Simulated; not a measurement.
# TeN2C2S2, r2SCAN with spin-orbit coupling: a self-consistent calculation at fixed positions

Program: an electronic-structure code (development build), plane waves with its own PAW datasets. The cell is a known structure type with other elements put in, at an estimated volume. It was generated, and needn't be a real material.

## Input

Lengths are in Å, energies in eV and positions fractional. Keys for the starting density, mixing and convergence are left out.

```yaml
crystal:
  lattice:
    - [0.0, 4.202861, 0.0]
    - [5.865754, -2.101431, 0.0]
    - [1.781485, 0.0, -6.490663]
  atoms:
    - { symbol: Te, position: [0.0, 0.0, 0.0] }
    - { symbol: "N", position: [0.8555, 0.711, 0.8277] }
    - { symbol: "N", position: [0.1445, 0.289, 0.1723] }
    - { symbol: C, position: [0.7535, 0.507, 0.7722] }
    - { symbol: C, position: [0.2465, 0.493, 0.2278] }
    - { symbol: S, position: [0.6257, 0.2514, 0.7279] }
    - { symbol: S, position: [0.3743, 0.7486, 0.2721] }
kpoints:
  mp_grid: { grid: [5, 3, 3], shift: [0.5, 0.0, 0.5] }
magnetization:
  noncollinear: true
  spin_orbit: true
scf:
  occupations: { method: fermi_dirac }
hamiltonian:
  pseudopotentials: { kind: paw_fr }
  xc: r2scan
basis:
  ecutwfc: 500
```

## Result

- Free energy: -10061.3229 eV per cell, -1437.3318 eV per atom (its zero depends on the PAW datasets)
- Energy extrapolated to zero smearing: -10061.2797 eV per cell
- Valence electrons: 46
- k-points at the start of the run: 23
- Spin: spinor wavefunctions, with every site's spin moment under 0.01 μB

Electrons near each atom are the smooth valence density's integral over a sphere (radii in Å: Te 1.40, N 1.02, C 1.06, S 1.32). The spheres may overlap, only waves up to 11 Å⁻¹ are summed, and the values aren't ionic charges.

| Atom | Electrons |
|---|---|
| Te 1 | 13.85 |
| N 2 | 4.95 |
| N 3 | 4.95 |
| C 4 | 4.30 |
| C 5 | 4.30 |
| S 6 | 5.65 |
| S 7 | 5.65 |

Long-wave Fourier components of the smooth valence density, as its integral over the cell times exp(-iG·r), in electrons:

| h k l | d, Å | Re | Im |
|---|---|---|---|
| 0 0 1 | 6.491 | 17.7 | 0.00 |
| 0 1 0 | 5.657 | 4.28 | 0.00 |
| 0 1 1 | 4.965 | 11.7 | 0.00 |
| 1 0 0 | 3.940 | 11.2 | 0.00 |
| 1 -1 0 | 3.940 | 11.2 | 0.00 |
| 0 1 -1 | 3.796 | 9.37 | 0.00 |
| 1 0 1 | 3.515 | -1.50 | 0.00 |
| 1 -1 -1 | 3.515 | -1.50 | 0.00 |
| 0 0 2 | 3.245 | -4.07 | 0.00 |
| 1 0 -1 | 3.238 | 26.0 | 0.00 |
| 1 -1 1 | 3.238 | 26.0 | 0.00 |
| 0 1 2 | 3.205 | 8.20 | 0.00 |
| 0 2 1 | 2.888 | 10.6 | 0.00 |
| 0 2 0 | 2.828 | 2.48 | 0.00 |

This state isn't known to be the ground state.
